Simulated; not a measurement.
# Ni4CeCd, LDA +U: a self-consistent calculation at fixed positions

Program: an electronic-structure code (development build), plane waves with its own PAW datasets. The cell is strained, with displaced atoms. It was generated, and needn't be a real material.

## Input

Lengths are in Å, energies in eV and positions fractional. Keys for the starting density, mixing and convergence are left out.

```yaml
crystal:
  lattice:
    - [0.013911, 3.64819, 3.466525]
    - [3.536669, -0.036651, 3.517086]
    - [3.495527, 3.65761, 0.004491]
  atoms:
    - { symbol: Ni, position: [0.634566, 0.618915, 0.605176] }
    - { symbol: Ni, position: [0.128517, 0.624195, 0.631164] }
    - { symbol: Ni, position: [0.623804, 0.635707, 0.108799] }
    - { symbol: Ni, position: [0.608096, 0.134108, 0.629147] }
    - { symbol: Ce, position: [0.270435, 0.221738, 0.263647] }
    - { symbol: Cd, position: [0.999165, 0.99814, 0.993528] }
kpoints:
  mp_grid: { grid: [5, 4, 5], shift: [0.5, 0.5, 0.5] }
magnetization:
  spin_polarized: false
scf:
  occupations: { method: fermi_dirac }
hamiltonian:
  pseudopotentials: { kind: paw }
  xc: lda
  hubbard:
    projectors: all-electron-ortho-atomic
    sites:
      - { species: Ce, l: f, u_eff: 6.34 }
      - { species: Ni, l: d, u_eff: 4.24 }
basis:
  ecutwfc: 420
```

## Result

- Free energy: -37600.1631 eV per cell, -6266.6938 eV per atom (its zero depends on the PAW datasets)
- Energy extrapolated to zero smearing: -37600.0830 eV per cell
- Valence electrons: 104
- k-points at the start of the run: 50
- Spin: not polarised

Electrons near each atom are the smooth valence density's integral over a sphere (radii in Å: Ni 1.38, Ce 1.40, Cd 1.40). The spheres may overlap, only waves up to 11 Å⁻¹ are summed, and the values aren't ionic charges.

| Atom | Electrons |
|---|---|
| Ni 1 | 17.84 |
| Ni 2 | 17.84 |
| Ni 3 | 17.84 |
| Ni 4 | 17.86 |
| Ce 5 | 9.28 |
| Cd 6 | 18.85 |

Eigenvalues of the Hubbard occupation matrices (for one spin):

- Ni 1 3d: 0.87 0.88 0.91 0.93 0.93
- Ni 2 3d: 0.88 0.88 0.91 0.93 0.93
- Ni 3 3d: 0.88 0.88 0.91 0.93 0.93
- Ni 4 3d: 0.88 0.88 0.91 0.93 0.93
- Ce 5 4f: 0.01 0.02 0.02 0.02 0.02 0.02 0.24

Long-wave Fourier components of the smooth valence density, as its integral over the cell times exp(-iG·r), in electrons:

| h k l | d, Å | Re | Im |
|---|---|---|---|
| 0 1 0 | 4.153 | -5.04 | 14.9 |
| 1 1 1 | 4.098 | -6.76 | -13.1 |
| 0 0 1 | 4.088 | -6.04 | 16.1 |
| 1 0 0 | 4.074 | -7.56 | 14.2 |
| 1 0 1 | 3.671 | 10.7 | 1.95 |
| 0 1 1 | 3.509 | 11.7 | 0.39 |
| 1 1 0 | 3.489 | 7.47 | -0.02 |
| 1 -1 0 | 2.546 | 14.9 | -3.01 |
| 0 1 -1 | 2.545 | 15.0 | 2.43 |
| 1 1 2 | 2.527 | 15.1 | -5.03 |
| 2 1 1 | 2.513 | 14.6 | 2.90 |
| 1 2 1 | 2.494 | 14.6 | -1.03 |
| 1 0 -1 | 2.455 | 14.0 | -0.21 |
| 1 -1 1 | 2.210 | 27.2 | -15.7 |

This state isn't known to be the ground state.
